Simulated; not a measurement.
# F2Nd2Se2, PBEsol with spin-orbit coupling: a self-consistent calculation at fixed positions

Program: an electronic-structure code (development build), plane waves with its own PAW datasets. The cell is a known structure type with other elements put in, at an estimated volume. It was generated, and needn't be a real material.

## Input

Lengths are in Å, energies in eV and positions fractional. Keys for the starting density, mixing and convergence are left out.

```yaml
crystal:
  lattice:
    - [4.1114111, 0.0, 0.0]
    - [0.0, 4.1114111, 0.0]
    - [0.0, 0.0, 7.09324743]
  atoms:
    - { symbol: F, position: [0.75, 0.25, 0.0] }
    - { symbol: F, position: [0.25, 0.75, 0.0] }
    - { symbol: Nd, position: [0.25, 0.25, 0.2305], spin: 3, spin_axis: [-0.54873, 0.71745, 0.42915] }
    - { symbol: Nd, position: [0.75, 0.75, 0.7695], spin: 3, spin_axis: [-0.54873, 0.71745, 0.42915] }
    - { symbol: Se, position: [0.25, 0.25, 0.648] }
    - { symbol: Se, position: [0.75, 0.75, 0.352] }
kpoints:
  mp_grid: { grid: [5, 5, 3], shift: [0.5, 0.5, 0.5] }
magnetization:
  noncollinear: true
  spin_orbit: true
scf:
  occupations: { method: fermi_dirac }
hamiltonian:
  pseudopotentials: { kind: paw_fr }
  xc: pbesol
basis:
  ecutwfc: 420
```

## Result

- Free energy: -26946.1628 eV per cell, -4491.0271 eV per atom (its zero depends on the PAW datasets)
- Energy extrapolated to zero smearing: -26946.0340 eV per cell
- Valence electrons: 74
- k-points at the start of the run: 38
- Spin: spinor wavefunctions
- Total spin moment of the cell: about (0.1, 4.4, 3.8) μB

Electrons near each atom are the smooth valence density's integral over a sphere (radii in Å: F 0.96, Nd 1.40, Se 1.40). The spheres may overlap, only waves up to 11 Å⁻¹ are summed, and the values aren't ionic charges. The spin moments are the program's own, under a smooth weight round each atom that overlaps its neighbours', so an atom can show some of a neighbour's spin and they needn't add up to the total.

| Atom | Electrons | Spin moment (x, y, z), μB |
|---|---|---|
| F 1 | 6.67 | 0.00, 0.01, 0.01 |
| F 2 | 6.67 | 0.00, 0.01, 0.01 |
| Nd 3 | 11.40 | 0.07, 2.12, 1.85 |
| Nd 4 | 11.40 | 0.07, 2.12, 1.85 |
| Se 5 | 15.08 | 0.00, -0.06, -0.05 |
| Se 6 | 15.08 | 0.00, -0.06, -0.05 |

Long-wave Fourier components of the smooth valence density, as its integral over the cell times exp(-iG·r), in electrons:

| h k l | d, Å | Re | Im |
|---|---|---|---|
| 0 0 1 | 7.093 | -1.46 | 0.00 |
| 0 1 1 | 3.557 | 3.78 | 0.00 |
| 0 1 -1 | 3.557 | -3.77 | 0.00 |
| 1 0 1 | 3.557 | 3.77 | 0.00 |
| 1 0 -1 | 3.557 | -3.77 | 0.00 |
| 0 0 2 | 3.547 | -10.3 | 0.00 |
| 1 1 0 | 2.907 | -23.2 | 0.00 |
| 1 -1 0 | 2.907 | 23.2 | 0.00 |
| 1 1 1 | 2.690 | 21.0 | 0.00 |
| 1 1 -1 | 2.690 | 21.0 | 0.00 |
| 1 -1 1 | 2.690 | -21.0 | 0.00 |
| 1 -1 -1 | 2.690 | -21.0 | 0.00 |
| 0 1 2 | 2.686 | -22.1 | 0.00 |
| 0 1 -2 | 2.686 | 22.1 | 0.00 |

This state isn't known to be the ground state. An open f shell has many self-consistent states, and a run often ends in a higher one.
